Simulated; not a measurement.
# Ag2La2Sb4, a composed functional: a self-consistent calculation at fixed positions

Program: an electronic-structure code (development build), plane waves with its own PAW datasets. The cell matches entry 1509437 of the Crystallography Open Database, at 1.034 times its volume per atom.

## Input

Lengths are in Å, energies in eV and positions fractional. Keys for the starting density, mixing and convergence are left out.

```yaml
crystal:
  lattice:
    - [4.407598, 0.0, 0.0]
    - [0.0, 4.407598, 0.0]
    - [0.0, 0.0, 10.907262]
  atoms:
    - { symbol: Ag, position: [0.75, 0.25, 0.0] }
    - { symbol: Ag, position: [0.25, 0.75, 0.0] }
    - { symbol: La, position: [0.25, 0.25, 0.7651] }
    - { symbol: La, position: [0.75, 0.75, 0.2349] }
    - { symbol: Sb, position: [0.25, 0.25, 0.322] }
    - { symbol: Sb, position: [0.75, 0.75, 0.678] }
    - { symbol: Sb, position: [0.75, 0.25, 0.5] }
    - { symbol: Sb, position: [0.25, 0.75, 0.5] }
kpoints:
  mp_grid: { grid: [4, 4, 2], shift: [0.0, 0.0, 0.5] }
magnetization:
  spin_polarized: false
scf:
  occupations: { method: fermi_dirac, width: 0.0415 }
  lower_state_search: "off"
hamiltonian:
  pseudopotentials: { kind: paw }
  xc: { exchange: r2scan, correlation: pbe }
basis:
  ecutwfc: 500
```

## Result

- Free energy: -53729.8656 eV per cell, -6716.2332 eV per atom (its zero depends on the PAW datasets)
- Energy extrapolated to zero smearing: -53729.8501 eV per cell
- Valence electrons: 120
- k-points at the start of the run: 6
- Spin: not polarised

Electrons near each atom are the smooth valence density's integral over a sphere (radii in Å: Ag 1.40, La 1.40, Sb 1.40). The spheres may overlap, only waves up to 11 Å⁻¹ are summed, and the values aren't ionic charges.

| Atom | Electrons |
|---|---|
| Ag 1 | 17.97 |
| Ag 2 | 17.97 |
| La 3 | 8.19 |
| La 4 | 8.19 |
| Sb 5 | 13.29 |
| Sb 6 | 13.29 |
| Sb 7 | 13.21 |
| Sb 8 | 13.21 |

Long-wave Fourier components of the smooth valence density, as its integral over the cell times exp(-iG·r), in electrons:

| h k l | d, Å | Re | Im |
|---|---|---|---|
| 0 0 1 | 10.907 | -2.37 | 0.00 |
| 0 0 2 | 5.454 | 27.4 | 0.00 |
| 0 1 1 | 4.087 | -7.94 | 0.00 |
| 0 1 -1 | 4.087 | 7.94 | 0.00 |
| 1 0 1 | 4.087 | -7.94 | 0.00 |
| 1 0 -1 | 4.087 | 7.94 | 0.00 |
| 0 0 3 | 3.636 | 25.4 | 0.00 |
| 0 1 2 | 3.428 | 17.2 | 0.00 |
| 0 1 -2 | 3.428 | -17.2 | 0.00 |
| 1 0 2 | 3.428 | 17.2 | 0.00 |
| 1 0 -2 | 3.428 | -17.2 | 0.00 |
| 1 1 0 | 3.117 | 17.6 | 0.00 |
| 1 -1 0 | 3.117 | -17.6 | 0.00 |
| 1 1 1 | 2.997 | 14.5 | 0.00 |

This state isn't known to be the ground state.
